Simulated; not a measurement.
# CuCs2F6Bi, r2SCANh: a self-consistent calculation at fixed positions

Program: an electronic-structure code (development build), plane waves with its own PAW datasets. The cell is a known structure type with other elements put in, then strained and with its atoms displaced. It was generated, and needn't be a real material.

## Input

Lengths are in Å, energies in eV and positions fractional. Keys for the starting density, mixing and convergence are left out.

```yaml
crystal:
  lattice:
    - [0.019533, 4.919666, 4.861027]
    - [4.539196, 0.029583, 4.850977]
    - [4.445385, 4.815806, 0.123393]
  atoms:
    - { symbol: Cu, position: [0.515664, 0.484769, 0.494715] }
    - { symbol: Cs, position: [0.2525, 0.234221, 0.259888] }
    - { symbol: Cs, position: [0.726103, 0.784448, 0.756867] }
    - { symbol: F, position: [0.821863, 0.245923, 0.191345] }
    - { symbol: F, position: [0.234818, 0.754888, 0.23153] }
    - { symbol: F, position: [0.2063, 0.777486, 0.756609] }
    - { symbol: F, position: [0.820298, 0.204278, 0.737401] }
    - { symbol: F, position: [0.261515, 0.214566, 0.802555] }
    - { symbol: F, position: [0.753728, 0.725567, 0.291641] }
    - { symbol: Bi, position: [0.03287, 0.948306, 0.009703] }
kpoints:
  mp_grid: { grid: [2, 2, 2], shift: [0, 0, 0] }
magnetization:
  spin_polarized: false
scf:
  occupations: { method: fermi_dirac }
hamiltonian:
  pseudopotentials: { kind: paw }
  xc: r2scanh
basis:
  ecutwfc: 500
```

## Result

The hybrid ran on the mesh above. Its free energy and density were then corrected to a 4×4×4 mesh, by adding the change that an r2SCAN run showed between the two meshes.

- Free energy: -35275.0469 eV per cell, -3527.5047 eV per atom (its zero depends on the PAW datasets)
- Valence electrons: 94
- k-points at the start of the run: 8
- Spin: not polarised

Electrons near each atom are the smooth valence density's integral over a sphere (radii in Å: Cu 1.40, Cs 1.40, F 0.96, Bi 1.40). The spheres may overlap, only waves up to 11 Å⁻¹ are summed, and the values aren't ionic charges.

| Atom | Electrons |
|---|---|
| Cu 1 | 17.84 |
| Cs 2 | 6.67 |
| Cs 3 | 6.69 |
| F 4 | 6.72 |
| F 5 | 6.76 |
| F 6 | 6.81 |
| F 7 | 6.71 |
| F 8 | 6.69 |
| F 9 | 6.69 |
| Bi 10 | 12.88 |

Long-wave Fourier components of the smooth valence density, as its integral over the cell times exp(-iG·r), in electrons:

| h k l | d, Å | Re | Im |
|---|---|---|---|
| 1 1 1 | 5.491 | -5.82 | 0.31 |
| 1 0 0 | 5.459 | 1.14 | -1.60 |
| 0 1 0 | 5.455 | -0.32 | 2.04 |
| 0 0 1 | 5.306 | -2.43 | -0.95 |
| 1 0 1 | 4.851 | 28.9 | -6.65 |
| 1 1 0 | 4.792 | 29.0 | -3.30 |
| 0 1 1 | 4.481 | 29.4 | 6.36 |
| 2 1 1 | 3.458 | 20.1 | 0.63 |
| 0 1 -1 | 3.362 | 19.9 | -4.38 |
| 1 -1 0 | 3.319 | 20.1 | -5.79 |
| 1 2 1 | 3.314 | 18.2 | 6.97 |
| 1 1 2 | 3.265 | 18.3 | -8.45 |
| 1 0 -1 | 3.233 | 20.3 | -5.73 |
| 2 0 1 | 2.929 | -7.47 | 0.66 |

This state isn't known to be the ground state.
